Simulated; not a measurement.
# CeIrAl4Si2, a composed functional: a self-consistent calculation at fixed positions

Program: an electronic-structure code (development build), plane waves with its own PAW datasets. The cell is a known structure type with other elements put in, at an estimated volume. It was generated, and needn't be a real material.

## Input

Lengths are in Å, energies in eV and positions fractional. Keys for the starting density, mixing and convergence are left out.

```yaml
crystal:
  lattice:
    - [4.22764116, 0.0, 0.0]
    - [0.0, 4.22764116, 0.0]
    - [0.0, 0.0, 8.33532739]
  atoms:
    - { symbol: Ce, position: [0.0, 0.0, 0.5] }
    - { symbol: Ir, position: [0.0, 0.0, 0.0] }
    - { symbol: Al, position: [0.0, 0.5, 0.167] }
    - { symbol: Al, position: [0.5, 0.0, 0.167] }
    - { symbol: Al, position: [0.0, 0.5, 0.833] }
    - { symbol: Al, position: [0.5, 0.0, 0.833] }
    - { symbol: Si, position: [0.5, 0.5, 0.3578] }
    - { symbol: Si, position: [0.5, 0.5, 0.6422] }
kpoints:
  mp_grid: { grid: [4, 4, 2], shift: [0.5, 0.5, 0.5] }
magnetization:
  spin_polarized: false
scf:
  occupations: { method: fermi_dirac }
  lower_state_search: "off"
hamiltonian:
  pseudopotentials: { kind: paw }
  xc: { exchange: { pbe: 0.6, slater: 0.4 }, correlation: pbe }
basis:
  ecutwfc: 420
```

## Result

- Free energy: -21601.8619 eV per cell, -2700.2327 eV per atom (its zero depends on the PAW datasets)
- Energy extrapolated to zero smearing: -21601.7173 eV per cell
- Valence electrons: 49
- k-points at the start of the run: 3
- Spin: not polarised

Electrons near each atom are the smooth valence density's integral over a sphere (radii in Å: Ce 1.40, Ir 1.40, Al 1.40, Si 1.40). The spheres may overlap, only waves up to 11 Å⁻¹ are summed, and the values aren't ionic charges.

| Atom | Electrons |
|---|---|
| Ce 1 | 9.31 |
| Ir 2 | 16.30 |
| Al 3 | 2.27 |
| Al 4 | 2.27 |
| Al 5 | 2.27 |
| Al 6 | 2.27 |
| Si 7 | 3.44 |
| Si 8 | 3.44 |

Long-wave Fourier components of the smooth valence density, as its integral over the cell times exp(-iG·r), in electrons:

| h k l | d, Å | Re | Im |
|---|---|---|---|
| 0 0 1 | 8.335 | 6.03 | 0.00 |
| 0 1 0 | 4.228 | 15.8 | 0.00 |
| 1 0 0 | 4.228 | 15.8 | 0.00 |
| 0 0 2 | 4.168 | 16.5 | 0.00 |
| 0 1 1 | 3.770 | 8.05 | 0.00 |
| 0 1 -1 | 3.770 | 8.05 | 0.00 |
| 1 0 1 | 3.770 | 8.05 | 0.00 |
| 1 0 -1 | 3.770 | 8.05 | 0.00 |
| 1 1 0 | 2.989 | 14.5 | 0.00 |
| 1 -1 0 | 2.989 | 14.5 | 0.00 |
| 0 1 2 | 2.968 | 14.7 | 0.00 |
| 0 1 -2 | 2.968 | 14.7 | 0.00 |
| 1 0 2 | 2.968 | 14.7 | 0.00 |
| 1 0 -2 | 2.968 | 14.7 | 0.00 |

This state isn't known to be the ground state.
